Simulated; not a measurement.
# Er2Ir4, HSE06: a self-consistent calculation at fixed positions

Program: an electronic-structure code (development build), plane waves with its own PAW datasets. The cell matches entry 1524078 of the Crystallography Open Database, at 0.989 times its volume per atom.

## Input

Lengths are in Å, energies in eV and positions fractional. Keys for the starting density, mixing and convergence are left out.

```yaml
crystal:
  lattice:
    - [0.0, 3.729771, 3.729771]
    - [3.729771, 0.0, 3.729771]
    - [3.729771, 3.729771, 0.0]
  atoms:
    - { symbol: Er, position: [0.0, 0.0, 0.0], spin: 3.0 }
    - { symbol: Er, position: [0.25, 0.25, 0.25], spin: 3.0 }
    - { symbol: Ir, position: [0.625, 0.625, 0.625], spin: 1.0 }
    - { symbol: Ir, position: [0.125, 0.625, 0.625], spin: 1.0 }
    - { symbol: Ir, position: [0.625, 0.625, 0.125], spin: 1.0 }
    - { symbol: Ir, position: [0.625, 0.125, 0.625], spin: 1.0 }
kpoints:
  mp_grid: { grid: [3, 3, 3], shift: [0, 0, 0] }
magnetization:
  spin_polarized: true
scf:
  occupations: { method: fermi_dirac, width: 0.0805 }
hamiltonian:
  pseudopotentials: { kind: paw }
  xc: hse06
basis:
  ecutwfc: 420
```

## Result

The hybrid ran on the mesh above. Its free energy and density were then corrected to a 4×4×4 mesh, by adding the change that a PBE run showed between the two meshes.

- Free energy: -71927.4789 eV per cell, -11987.9132 eV per atom (its zero depends on the PAW datasets)
- Valence electrons: 112
- Spin: collinear
- Total spin moment of the cell: about 5.5 μB

Electrons near each atom are the smooth valence density's integral over a sphere (radii in Å: Er 1.40, Ir 1.40). The spheres may overlap, only waves up to 11 Å⁻¹ are summed, and the values aren't ionic charges. The spin moments are the program's own, from other spheres that don't overlap.

| Atom | Electrons | Spin moment, μB |
|---|---|---|
| Er 1 | 19.90 | 3.05 |
| Er 2 | 19.90 | 3.05 |
| Ir 3 | 16.27 | -0.12 |
| Ir 4 | 16.27 | -0.12 |
| Ir 5 | 16.27 | -0.12 |
| Ir 6 | 16.27 | -0.12 |

Long-wave Fourier components of the smooth valence density, as its integral over the cell times exp(-iG·r), in electrons:

| h k l | d, Å | Re | Im |
|---|---|---|---|
| 0 0 1 | 4.307 | -1.01 | 1.01 |
| 0 1 0 | 4.307 | -1.01 | 1.01 |
| 1 0 0 | 4.307 | -1.01 | 1.01 |
| 1 1 1 | 4.307 | -1.01 | -1.01 |
| 0 1 -1 | 2.637 | 26.0 | 0.00 |
| 1 0 -1 | 2.637 | 26.0 | 0.00 |
| 1 1 2 | 2.637 | 26.0 | 0.00 |
| 1 2 1 | 2.637 | 26.0 | 0.00 |
| 1 -1 0 | 2.637 | 26.0 | 0.00 |
| 2 1 1 | 2.637 | 26.0 | 0.00 |
| 0 1 2 | 2.249 | 21.2 | 21.2 |
| 0 2 1 | 2.249 | 21.2 | 21.2 |
| 1 0 2 | 2.249 | 21.2 | 21.2 |
| 1 1 -1 | 2.249 | 21.2 | -21.2 |

This state isn't known to be the ground state. A hybrid can settle in a wrong state on a partly filled d or f shell, so these values are doubtful.
